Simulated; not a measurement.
# Ca2Ge2Hg2Se8, a composed functional: a self-consistent calculation at fixed positions

Program: an electronic-structure code (development build), plane waves with its own PAW datasets. The cell is a known structure type with other elements put in, at an estimated volume. It was generated, and needn't be a real material.

## Input

Lengths are in Å, energies in eV and positions fractional. Keys for the starting density, mixing and convergence are left out.

```yaml
crystal:
  lattice:
    - [-10.584435, 0.0, 0.0]
    - [0.0, -5.247341, 3.241352]
    - [0.0, 5.247341, 3.241352]
  atoms:
    - { symbol: Ca, position: [0.0, 0.2532, 0.2532] }
    - { symbol: Ca, position: [0.5, 0.2532, 0.2532] }
    - { symbol: Ge, position: [0.75, 0.5194, 0.9558] }
    - { symbol: Ge, position: [0.25, 0.9558, 0.5194] }
    - { symbol: Hg, position: [0.75, 0.86097, 0.52687] }
    - { symbol: Hg, position: [0.25, 0.52687, 0.86097] }
    - { symbol: Se, position: [0.92374, 0.72152, 0.18248] }
    - { symbol: Se, position: [0.07626, 0.18248, 0.72152] }
    - { symbol: Se, position: [0.57626, 0.72152, 0.18248] }
    - { symbol: Se, position: [0.42374, 0.18248, 0.72152] }
    - { symbol: Se, position: [0.75, 0.1446, 0.9624] }
    - { symbol: Se, position: [0.25, 0.9624, 0.1446] }
    - { symbol: Se, position: [0.75, 0.4286, 0.5574] }
    - { symbol: Se, position: [0.25, 0.5574, 0.4286] }
kpoints:
  mp_grid: { grid: [2, 3, 3], shift: [0.5, 0.0, 0.0] }
magnetization:
  spin_polarized: false
scf:
  occupations: { method: fermi_dirac, width: 0.0132 }
  lower_state_search: "off"
hamiltonian:
  pseudopotentials: { kind: paw }
  xc:
    exchange: { pbe: { weight: 1.0, kappa: 1.224, mu: 0.1796 } }
    correlation: { pbe: { weight: 1.0, beta: 0.0624 } }
basis:
  ecutwfc: 420
```

## Result

- Free energy: -83320.3057 eV per cell, -5951.4504 eV per atom (its zero depends on the PAW datasets)
- Energy extrapolated to zero smearing: -83320.3057 eV per cell
- Valence electrons: 216
- k-points at the start of the run: 4
- Spin: not polarised

Electrons near each atom are the smooth valence density's integral over a sphere (radii in Å: Ca 1.40, Ge 1.40, Hg 1.40, Se 1.40). The spheres may overlap, only waves up to 11 Å⁻¹ are summed, and the values aren't ionic charges.

| Atom | Electrons |
|---|---|
| Ca 1 | 8.33 |
| Ca 2 | 8.33 |
| Ge 3 | 13.37 |
| Ge 4 | 13.37 |
| Hg 5 | 18.69 |
| Hg 6 | 18.69 |
| Se 7 | 15.11 |
| Se 8 | 15.11 |
| Se 9 | 15.11 |
| Se 10 | 15.11 |
| Se 11 | 15.17 |
| Se 12 | 15.17 |
| Se 13 | 15.15 |
| Se 14 | 15.15 |

Long-wave Fourier components of the smooth valence density, as its integral over the cell times exp(-iG·r), in electrons:

| h k l | d, Å | Re | Im |
|---|---|---|---|
| 0 0 1 | 5.515 | -3.52 | -2.00 |
| 0 1 0 | 5.515 | -3.52 | -2.00 |
| 2 0 0 | 5.292 | -66.0 | 0.00 |
| 0 1 -1 | 5.247 | -46.9 | 0.00 |
| 1 0 1 | 4.891 | 7.22 | 7.97 |
| 1 0 -1 | 4.891 | -7.22 | 7.97 |
| 1 1 0 | 4.891 | -7.22 | -7.97 |
| 1 -1 0 | 4.891 | 7.22 | -7.97 |
| 1 1 -1 | 4.701 | 17.9 | 0.00 |
| 1 -1 1 | 4.701 | -17.9 | 0.00 |
| 2 0 1 | 3.819 | 11.7 | -22.3 |
| 2 0 -1 | 3.819 | 11.7 | 22.3 |
| 2 1 0 | 3.819 | 11.7 | -22.3 |
| 2 -1 0 | 3.819 | 11.7 | 22.3 |

This state isn't known to be the ground state.
